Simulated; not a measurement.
# CaMgC2O6, a composed functional: a self-consistent calculation at fixed positions

Program: an electronic-structure code (development build), plane waves with its own PAW datasets. The cell matches entry 9000083 of the Crystallography Open Database, at 1.030 times its volume per atom.

## Input

Lengths are in Å, energies in eV and positions fractional. Keys for the starting density, mixing and convergence are left out.

```yaml
crystal:
  lattice:
    - [2.4313708, 1.4037518, 5.42627427]
    - [-2.4313708, 1.4037518, 5.42627427]
    - [0.0, -2.80750361, 5.42627427]
  atoms:
    - { symbol: Ca, position: [0.0, 0.0, 0.0] }
    - { symbol: Mg, position: [0.5, 0.5, 0.5] }
    - { symbol: C, position: [0.2435, 0.2435, 0.2435] }
    - { symbol: C, position: [0.7565, 0.7565, 0.7565] }
    - { symbol: O, position: [0.4814, 0.9719, 0.2787] }
    - { symbol: O, position: [0.2787, 0.4814, 0.9719] }
    - { symbol: O, position: [0.9719, 0.2787, 0.4814] }
    - { symbol: O, position: [0.5186, 0.0281, 0.7213] }
    - { symbol: O, position: [0.7213, 0.5186, 0.0281] }
    - { symbol: O, position: [0.0281, 0.7213, 0.5186] }
kpoints:
  mp_grid: { grid: [5, 5, 5], shift: [0.5, 0.5, 0.5] }
magnetization:
  spin_polarized: false
scf:
  occupations: { method: cold, width: 0.0266 }
  lower_state_search: "off"
hamiltonian:
  pseudopotentials: { kind: paw }
  xc: { exchange: r2scan, correlation: pbesol }
basis:
  ecutwfc: 500
```

## Result

- Free energy: -7685.3694 eV per cell, -768.5369 eV per atom (its zero depends on the PAW datasets)
- Energy extrapolated to zero smearing: -7685.3694 eV per cell
- Valence electrons: 64
- k-points at the start of the run: 23
- Spin: not polarised

Electrons near each atom are the smooth valence density's integral over a sphere (radii in Å: Ca 1.40, Mg 1.40, C 1.06, O 0.95). The spheres may overlap, only waves up to 11 Å⁻¹ are summed, and the values aren't ionic charges.

| Atom | Electrons |
|---|---|
| Ca 1 | 8.38 |
| Mg 2 | 9.23 |
| C 3 | 6.44 |
| C 4 | 6.44 |
| O 5 | 6.10 |
| O 6 | 6.10 |
| O 7 | 6.10 |
| O 8 | 6.10 |
| O 9 | 6.10 |
| O 10 | 6.10 |

Long-wave Fourier components of the smooth valence density, as its integral over the cell times exp(-iG·r), in electrons:

| h k l | d, Å | Re | Im |
|---|---|---|---|
| 1 1 1 | 5.426 | -5.25 | 0.00 |
| 0 0 1 | 4.077 | -2.76 | 0.00 |
| 0 1 0 | 4.077 | -2.76 | 0.00 |
| 1 0 0 | 4.077 | -2.76 | 0.00 |
| 0 1 1 | 3.740 | 0.36 | 0.00 |
| 1 0 1 | 3.740 | 0.36 | 0.00 |
| 1 1 0 | 3.740 | 0.36 | 0.00 |
| 1 1 2 | 2.926 | 24.6 | 0.00 |
| 1 2 1 | 2.926 | 24.6 | 0.00 |
| 2 1 1 | 2.926 | 24.6 | 0.00 |
| 2 2 2 | 2.713 | -16.4 | 0.00 |
| 1 2 2 | 2.576 | 2.10 | 0.00 |
| 2 1 2 | 2.576 | 2.10 | 0.00 |
| 2 2 1 | 2.576 | 2.10 | 0.00 |

This state isn't known to be the ground state.
